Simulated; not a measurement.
# Cu2Cr4O8, r2SCAN: a self-consistent calculation at fixed positions

Program: an electronic-structure code (development build), plane waves with its own PAW datasets. The cell is a known structure type with other elements put in, at an estimated volume. It was generated, and needn't be a real material.

## Input

Lengths are in Å, energies in eV and positions fractional. Keys for the starting density, mixing and convergence are left out.

```yaml
crystal:
  lattice:
    - [0.0, 4.2378819, 4.2378819]
    - [4.2378819, 0.0, 4.2378819]
    - [4.2378819, 4.2378819, 0.0]
  atoms:
    - { symbol: Cu, position: [0.0, 0.0, 0.0] }
    - { symbol: Cu, position: [0.25, 0.25, 0.25] }
    - { symbol: Cr, position: [0.625, 0.625, 0.625] }
    - { symbol: Cr, position: [0.125, 0.625, 0.625] }
    - { symbol: Cr, position: [0.625, 0.625, 0.125] }
    - { symbol: Cr, position: [0.625, 0.125, 0.625] }
    - { symbol: O, position: [0.385, 0.385, 0.385] }
    - { symbol: O, position: [0.405, 0.865, 0.865] }
    - { symbol: O, position: [0.385, 0.385, 0.845] }
    - { symbol: O, position: [0.865, 0.405, 0.865] }
    - { symbol: O, position: [0.845, 0.385, 0.385] }
    - { symbol: O, position: [0.865, 0.865, 0.865] }
    - { symbol: O, position: [0.385, 0.845, 0.385] }
    - { symbol: O, position: [0.865, 0.865, 0.405] }
kpoints:
  mp_grid: { grid: [4, 4, 4], shift: [0.0, 0.0, 0.0] }
magnetization:
  spin_polarized: false
scf:
  occupations: { method: fermi_dirac }
  lower_state_search: "off"
hamiltonian:
  pseudopotentials: { kind: paw }
  xc: r2scan
basis:
  ecutwfc: 500
```

## Result

- Free energy: -31340.3874 eV per cell, -2238.5991 eV per atom (its zero depends on the PAW datasets)
- Energy extrapolated to zero smearing: -31340.0574 eV per cell
- Valence electrons: 142
- k-points at the start of the run: 8
- Spin: not polarised

Electrons near each atom are the smooth valence density's integral over a sphere (radii in Å: Cu 1.40, Cr 1.40, O 0.95). The spheres may overlap, only waves up to 11 Å⁻¹ are summed, and the values aren't ionic charges.

| Atom | Electrons |
|---|---|
| Cu 1 | 18.87 |
| Cu 2 | 18.87 |
| Cr 3 | 13.75 |
| Cr 4 | 13.75 |
| Cr 5 | 13.75 |
| Cr 6 | 13.75 |
| O 7 | 5.69 |
| O 8 | 5.69 |
| O 9 | 5.69 |
| O 10 | 5.69 |
| O 11 | 5.69 |
| O 12 | 5.69 |
| O 13 | 5.69 |
| O 14 | 5.69 |

Long-wave Fourier components of the smooth valence density, as its integral over the cell times exp(-iG·r), in electrons:

| h k l | d, Å | Re | Im |
|---|---|---|---|
| 0 0 1 | 4.894 | -2.40 | 2.40 |
| 0 1 0 | 4.894 | -2.40 | 2.40 |
| 1 0 0 | 4.894 | -2.40 | 2.40 |
| 1 1 1 | 4.894 | -2.40 | -2.40 |
| 0 1 -1 | 2.997 | 29.6 | 0.00 |
| 1 0 -1 | 2.997 | 29.6 | 0.00 |
| 1 1 2 | 2.997 | 29.6 | 0.00 |
| 1 2 1 | 2.997 | 29.6 | 0.00 |
| 1 -1 0 | 2.997 | 29.6 | 0.00 |
| 2 1 1 | 2.997 | 29.6 | 0.00 |
| 0 1 2 | 2.555 | 24.4 | 24.4 |
| 0 2 1 | 2.555 | 24.4 | 24.4 |
| 1 0 2 | 2.555 | 24.4 | 24.4 |
| 1 1 -1 | 2.555 | 24.4 | -24.4 |

This state isn't known to be the ground state.
